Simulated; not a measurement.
# Ge2ThRu2, r2SCAN: a self-consistent calculation at fixed positions

Program: an electronic-structure code (development build), plane waves with its own PAW datasets. The cell is a known structure type with other elements put in, then strained and with its atoms displaced. It was generated, and needn't be a real material.

## Input

Lengths are in Å, energies in eV and positions fractional. Keys for the starting density, mixing and convergence are left out.

```yaml
crystal:
  lattice:
    - [-0.000557, 4.264935, -0.017249]
    - [4.262657, -0.000557, -0.018639]
    - [2.153175, 2.152664, -5.065147]
  atoms:
    - { symbol: Ge, position: [0.403348, 0.366544, 0.287901] }
    - { symbol: Ge, position: [0.603244, 0.590916, 0.754738] }
    - { symbol: Th, position: [0.98059, 0.006939, 0.983449] }
    - { symbol: Ru, position: [0.788145, 0.315586, 0.435979] }
    - { symbol: Ru, position: [0.249369, 0.766676, 0.50838] }
kpoints:
  mp_grid: { grid: [5, 5, 4], shift: [0.0, 0.0, 0.5] }
magnetization:
  spin_polarized: false
scf:
  occupations: { method: fermi_dirac, width: 0.0169 }
  lower_state_search: "off"
hamiltonian:
  pseudopotentials: { kind: paw }
  xc: r2scan
basis:
  ecutwfc: 500
```

## Result

- Free energy: -33633.9919 eV per cell, -6726.7984 eV per atom (its zero depends on the PAW datasets)
- Energy extrapolated to zero smearing: -33633.9900 eV per cell
- Valence electrons: 72
- k-points at the start of the run: 50
- Spin: not polarised

Electrons near each atom are the smooth valence density's integral over a sphere (radii in Å: Ge 1.40, Th 1.40, Ru 1.40). The spheres may overlap, only waves up to 11 Å⁻¹ are summed, and the values aren't ionic charges.

| Atom | Electrons |
|---|---|
| Ge 1 | 13.96 |
| Ge 2 | 13.34 |
| Th 3 | 8.50 |
| Ru 4 | 15.57 |
| Ru 5 | 15.40 |

Long-wave Fourier components of the smooth valence density, as the integral over the cell of the density times exp(-iG·r), in electrons:

| h k l | d, Å | Re | Im |
|---|---|---|---|
| 0 0 1 | 5.047 | -20.3 | -3.39 |
| 1 0 1 | 3.940 | -2.59 | 3.18 |
| 0 1 1 | 3.939 | -8.38 | 0.51 |
| 1 0 0 | 3.917 | -9.14 | 0.80 |
| 0 1 0 | 3.914 | -14.4 | -1.55 |
| 1 -1 0 | 3.015 | 3.56 | -5.15 |
| 1 1 1 | 3.014 | 2.90 | 4.26 |
| 0 1 2 | 2.652 | 23.5 | -1.23 |
| 1 0 2 | 2.652 | 12.9 | -5.06 |
| 1 0 -1 | 2.631 | 9.07 | 3.06 |
| 0 1 -1 | 2.630 | 20.9 | 0.33 |
| 1 1 2 | 2.602 | 11.4 | 1.52 |
| 1 -1 -1 | 2.589 | 18.5 | -0.37 |
| 1 -1 1 | 2.588 | 14.7 | 6.61 |

This state isn't known to be the ground state.
